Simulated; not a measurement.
# Er4InGe4Hg2, a composed functional: a self-consistent calculation at fixed positions

Program: an electronic-structure code (development build), plane waves with its own PAW datasets. The cell is a known structure type with other elements put in, at an estimated volume. It was generated, and needn't be a real material.

## Input

Lengths are in Å, energies in eV and positions fractional. Keys for the starting density, mixing and convergence are left out.

```yaml
crystal:
  lattice:
    - [0.0, 4.347847, 0.0]
    - [7.948815, -2.173924, 0.0]
    - [2.291201, 0.0, -6.85881]
  atoms:
    - { symbol: Er, position: [0.40907, 0.81814, 0.38928] }
    - { symbol: Er, position: [0.59093, 0.18186, 0.61072] }
    - { symbol: Er, position: [0.34474, 0.68948, 0.93673] }
    - { symbol: Er, position: [0.65526, 0.31052, 0.06327] }
    - { symbol: In, position: [0.0, 0.0, 0.0] }
    - { symbol: Ge, position: [0.20178, 0.40356, 0.73411] }
    - { symbol: Ge, position: [0.79822, 0.59644, 0.26589] }
    - { symbol: Ge, position: [0.0649, 0.1298, 0.33817] }
    - { symbol: Ge, position: [0.9351, 0.8702, 0.66183] }
    - { symbol: Hg, position: [0.21761, 0.43522, 0.3593] }
    - { symbol: Hg, position: [0.78239, 0.56478, 0.6407] }
kpoints:
  mp_grid: { grid: [4, 3, 3], shift: [0.0, 0.5, 0.5] }
magnetization:
  spin_polarized: false
scf:
  occupations: { method: fermi_dirac, width: 0.0931 }
  lower_state_search: standard
hamiltonian:
  pseudopotentials: { kind: paw }
  xc: { exchange: r2scan, correlation: pbesol }
basis:
  ecutwfc: 500
```

## Result

- Free energy: -98974.9670 eV per cell, -8997.7243 eV per atom (its zero depends on the PAW datasets)
- Energy extrapolated to zero smearing: -98974.2828 eV per cell
- Valence electrons: 197
- k-points at the start of the run: 19
- Spin: not polarised

Electrons near each atom are the smooth valence density's integral over a sphere (radii in Å: Er 1.40, In 1.40, Ge 1.40, Hg 1.40). The spheres may overlap, only waves up to 11 Å⁻¹ are summed, and the values aren't ionic charges.

| Atom | Electrons |
|---|---|
| Er 1 | 20.00 |
| Er 2 | 20.00 |
| Er 3 | 19.98 |
| Er 4 | 19.98 |
| In 5 | 11.40 |
| Ge 6 | 13.28 |
| Ge 7 | 13.28 |
| Ge 8 | 13.21 |
| Ge 9 | 13.21 |
| Hg 10 | 19.04 |
| Hg 11 | 19.04 |

Long-wave Fourier components of the smooth valence density, as its integral over the cell times exp(-iG·r), in electrons:

| h k l | d, Å | Re | Im |
|---|---|---|---|
| 0 1 0 | 7.539 | -23.8 | 0.00 |
| 0 0 1 | 6.859 | -21.4 | 0.00 |
| 0 1 1 | 6.132 | -4.52 | 0.00 |
| 0 1 -1 | 4.423 | 1.56 | 0.00 |
| 1 0 0 | 4.178 | -4.96 | 0.00 |
| 1 -1 0 | 4.178 | -4.96 | 0.00 |
| 0 2 1 | 3.860 | -7.00 | 0.00 |
| 0 2 0 | 3.770 | -10.1 | 0.00 |
| 1 0 1 | 3.716 | -11.2 | 0.00 |
| 1 -1 -1 | 3.716 | -11.2 | 0.00 |
| 0 1 2 | 3.578 | -8.99 | 0.00 |
| 1 0 -1 | 3.436 | 7.14 | 0.00 |
| 1 -1 1 | 3.436 | 7.14 | 0.00 |
| 0 0 2 | 3.429 | 0.76 | 0.00 |

This state isn't known to be the ground state.
